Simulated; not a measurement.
# BaLa2NiO5, B3LYP: a self-consistent calculation at fixed positions

Program: an electronic-structure code (development build), plane waves with its own PAW datasets. The cell is a known structure type with other elements put in, at an estimated volume. It was generated, and needn't be a real material.

## Input

Lengths are in Å, energies in eV and positions fractional. Keys for the starting density, mixing and convergence are left out.

```yaml
crystal:
  lattice:
    - [0.0, 5.920985, 0.0]
    - [3.88214, 0.0, 0.0]
    - [1.94107, 2.960493, -5.818946]
  atoms:
    - { symbol: Ba, position: [0.5, 0.0, 0.0] }
    - { symbol: La, position: [0.2032, 0.2032, 0.5936] }
    - { symbol: La, position: [0.7968, 0.7968, 0.4064] }
    - { symbol: Ni, position: [0.0, 0.5, 0.0] }
    - { symbol: O, position: [0.3903, 0.65, 0.7] }
    - { symbol: O, position: [0.9097, 0.65, 0.7] }
    - { symbol: O, position: [0.6097, 0.35, 0.3] }
    - { symbol: O, position: [0.0903, 0.35, 0.3] }
    - { symbol: O, position: [0.0, 0.0, 0.0] }
kpoints:
  mp_grid: { grid: [2, 3, 2], shift: [0, 0, 0] }
magnetization:
  spin_polarized: false
scf:
  occupations: { method: fermi_dirac, width: 0.0626 }
hamiltonian:
  pseudopotentials: { kind: paw }
  xc: b3lyp
basis:
  ecutwfc: 420
```

## Result

The hybrid ran on the mesh above. Its free energy and density were then corrected to a 4×5×3 mesh, by adding the change that a BLYP run showed between the two meshes.

- Free energy: -27200.4453 eV per cell, -3022.2717 eV per atom (its zero depends on the PAW datasets)
- Valence electrons: 80
- k-points at the start of the run: 6
- Spin: not polarised

Electrons near each atom are the smooth valence density's integral over a sphere (radii in Å: Ba 1.40, La 1.40, Ni 1.38, O 0.95). The spheres may overlap, only waves up to 11 Å⁻¹ are summed, and the values aren't ionic charges.

| Atom | Electrons |
|---|---|
| Ba 1 | 7.31 |
| La 2 | 8.41 |
| La 3 | 8.41 |
| Ni 4 | 17.71 |
| O 5 | 5.72 |
| O 6 | 5.72 |
| O 7 | 5.72 |
| O 8 | 5.72 |
| O 9 | 5.80 |

Long-wave Fourier components of the smooth valence density, as its integral over the cell times exp(-iG·r), in electrons:

| h k l | d, Å | Re | Im |
|---|---|---|---|
| 0 0 1 | 5.819 | 8.75 | 0.00 |
| 1 0 0 | 5.277 | 20.3 | 0.00 |
| 1 0 1 | 5.277 | 20.3 | 0.00 |
| 0 1 0 | 3.683 | -13.9 | 0.00 |
| 0 1 1 | 3.683 | -13.9 | 0.00 |
| 1 1 1 | 3.247 | -4.90 | 0.00 |
| 1 -1 0 | 3.247 | -4.90 | 0.00 |
| 1 0 2 | 3.245 | 6.50 | 0.00 |
| 1 0 -1 | 3.245 | 6.50 | 0.00 |
| 2 0 1 | 2.961 | 11.0 | 0.00 |
| 0 0 2 | 2.909 | 9.39 | 0.00 |
| 1 1 0 | 2.835 | -17.7 | 0.00 |
| 1 1 2 | 2.835 | -17.7 | 0.00 |
| 1 -1 1 | 2.835 | -17.7 | 0.00 |

This state isn't known to be the ground state.
